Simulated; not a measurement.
# PdH3Eu, a composed functional: a self-consistent calculation at fixed positions

Program: an electronic-structure code (development build), plane waves with its own PAW datasets. The cell matches entry 4343724 of the Crystallography Open Database, at 0.981 times its volume per atom.

## Input

Lengths are in Å, energies in eV and positions fractional. Keys for the starting density, mixing and convergence are left out.

```yaml
crystal:
  lattice:
    - [3.775827, 0.0, 0.0]
    - [0.0, 3.775827, 0.0]
    - [0.0, 0.0, 3.775827]
  atoms:
    - { symbol: Pd, position: [0.0, 0.0, 0.0] }
    - { symbol: H, position: [0.5, 0.0, 0.0] }
    - { symbol: H, position: [0.0, 0.5, 0.0] }
    - { symbol: H, position: [0.0, 0.0, 0.5] }
    - { symbol: Eu, position: [0.5, 0.5, 0.5] }
kpoints:
  mp_grid: { grid: [5, 5, 5], shift: [0.0, 0.0, 0.0] }
magnetization:
  spin_polarized: false
scf:
  occupations: { method: tetrahedron }
  lower_state_search: "off"
hamiltonian:
  pseudopotentials: { kind: paw }
  xc: { exchange: pbe, correlation: lyp }
basis:
  ecutwfc: 420
```

## Result

- Free energy: -15771.1359 eV per cell, -3154.2272 eV per atom (its zero depends on the PAW datasets)
- Valence electrons: 38
- k-points at the start of the run: 10
- Spin: not polarised

Electrons near each atom are the smooth valence density's integral over a sphere (radii in Å: Pd 1.40, H 0.66, Eu 1.40). The spheres may overlap, only waves up to 11 Å⁻¹ are summed, and the values aren't ionic charges.

| Atom | Electrons |
|---|---|
| Pd 1 | 17.54 |
| H 2 | 0.67 |
| H 3 | 0.67 |
| H 4 | 0.67 |
| Eu 5 | 14.76 |

Long-wave Fourier components of the smooth valence density, as its integral over the cell times exp(-iG·r), in electrons:

| h k l | d, Å | Re | Im |
|---|---|---|---|
| 0 0 1 | 3.776 | 2.88 | 0.00 |
| 0 1 0 | 3.776 | 2.88 | 0.00 |
| 1 0 0 | 3.776 | 2.88 | 0.00 |
| 0 1 1 | 2.670 | 18.5 | 0.00 |
| 0 1 -1 | 2.670 | 18.5 | 0.00 |
| 1 0 1 | 2.670 | 18.5 | 0.00 |
| 1 0 -1 | 2.670 | 18.5 | 0.00 |
| 1 1 0 | 2.670 | 18.5 | 0.00 |
| 1 -1 0 | 2.670 | 18.5 | 0.00 |
| 1 1 1 | 2.180 | -0.02 | 0.00 |
| 1 1 -1 | 2.180 | -0.02 | 0.00 |
| 1 -1 1 | 2.180 | -0.02 | 0.00 |
| 1 -1 -1 | 2.180 | -0.02 | 0.00 |
| 0 0 2 | 1.888 | 13.3 | 0.00 |

A later search on this cell and these settings reached a state 130 meV per atom lower, so the state above isn't the ground state.
